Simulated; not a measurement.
# K2Se4Nb2, LDA with spin-orbit coupling: a self-consistent calculation at fixed positions

Program: an electronic-structure code (development build), plane waves with its own PAW datasets. The cell matches entry 1538427 of the Crystallography Open Database, at 1.017 times its volume per atom.

## Input

Lengths are in Å, energies in eV and positions fractional. Keys for the starting density, mixing and convergence are left out.

```yaml
crystal:
  lattice:
    - [3.499339, 0.0, 0.0]
    - [-1.749669, 3.030518, 0.0]
    - [0.0, 0.0, 17.134693]
  atoms:
    - { symbol: K, position: [0.0, 0.0, 0.0] }
    - { symbol: K, position: [0.0, 0.0, 0.5] }
    - { symbol: Se, position: [0.3333, 0.6667, 0.152] }
    - { symbol: Se, position: [0.6666, 0.3333, 0.652] }
    - { symbol: Se, position: [0.3333, 0.6667, 0.348] }
    - { symbol: Se, position: [0.6667, 0.3334, 0.848] }
    - { symbol: Nb, position: [0.0, 0.0, 0.25], spin: 1, spin_axis: [0.0, 0.0, 1.0] }
    - { symbol: Nb, position: [0.0, 0.0, 0.75], spin: 1, spin_axis: [0.0, 0.0, 1.0] }
kpoints:
  mp_grid: { grid: [6, 6, 1], shift: [0.0, 0.0, 0.5] }
magnetization:
  noncollinear: true
  spin_orbit: true
scf:
  occupations: { method: fermi_dirac }
hamiltonian:
  pseudopotentials: { kind: paw_fr }
  xc: lda
basis:
  ecutwfc: 420
```

## Result

- Free energy: -33421.7663 eV per cell, -4177.7208 eV per atom (its zero depends on the PAW datasets)
- Energy extrapolated to zero smearing: -33421.7611 eV per cell
- Valence electrons: 108
- k-points at the start of the run: 21
- Spin: spinor wavefunctions, with every site's spin moment under 0.01 μB

Electrons near each atom are the smooth valence density's integral over a sphere (radii in Å: K 1.40, Se 1.40, Nb 1.40). The spheres may overlap, only waves up to 11 Å⁻¹ are summed, and the values aren't ionic charges.

| Atom | Electrons |
|---|---|
| K 1 | 7.90 |
| K 2 | 7.90 |
| Se 3 | 15.19 |
| Se 4 | 15.19 |
| Se 5 | 15.19 |
| Se 6 | 15.19 |
| Nb 7 | 11.36 |
| Nb 8 | 11.36 |

Long-wave Fourier components of the smooth valence density, as its integral over the cell times exp(-iG·r), in electrons:

| h k l | d, Å | Re | Im |
|---|---|---|---|
| 0 0 2 | 8.567 | -27.7 | 0.00 |
| 0 0 4 | 4.284 | -9.79 | 0.00 |
| 0 1 0 | 3.030 | 1.89 | 0.00 |
| 1 0 0 | 3.030 | 1.89 | 0.00 |
| 1 -1 0 | 3.030 | 1.88 | -0.01 |
| 0 1 1 | 2.984 | 30.7 | 0.00 |
| 0 1 -1 | 2.984 | -30.7 | 0.01 |
| 1 0 1 | 2.984 | -30.7 | 0.00 |
| 1 0 -1 | 2.984 | 30.7 | 0.01 |
| 1 -1 1 | 2.984 | 30.7 | 0.01 |
| 1 -1 -1 | 2.984 | -30.7 | -0.01 |
| 1 0 2 | 2.857 | 3.89 | 0.01 |
| 1 0 -2 | 2.857 | 3.90 | 0.00 |
| 0 1 2 | 2.857 | 3.89 | -0.01 |

This state isn't known to be the ground state.
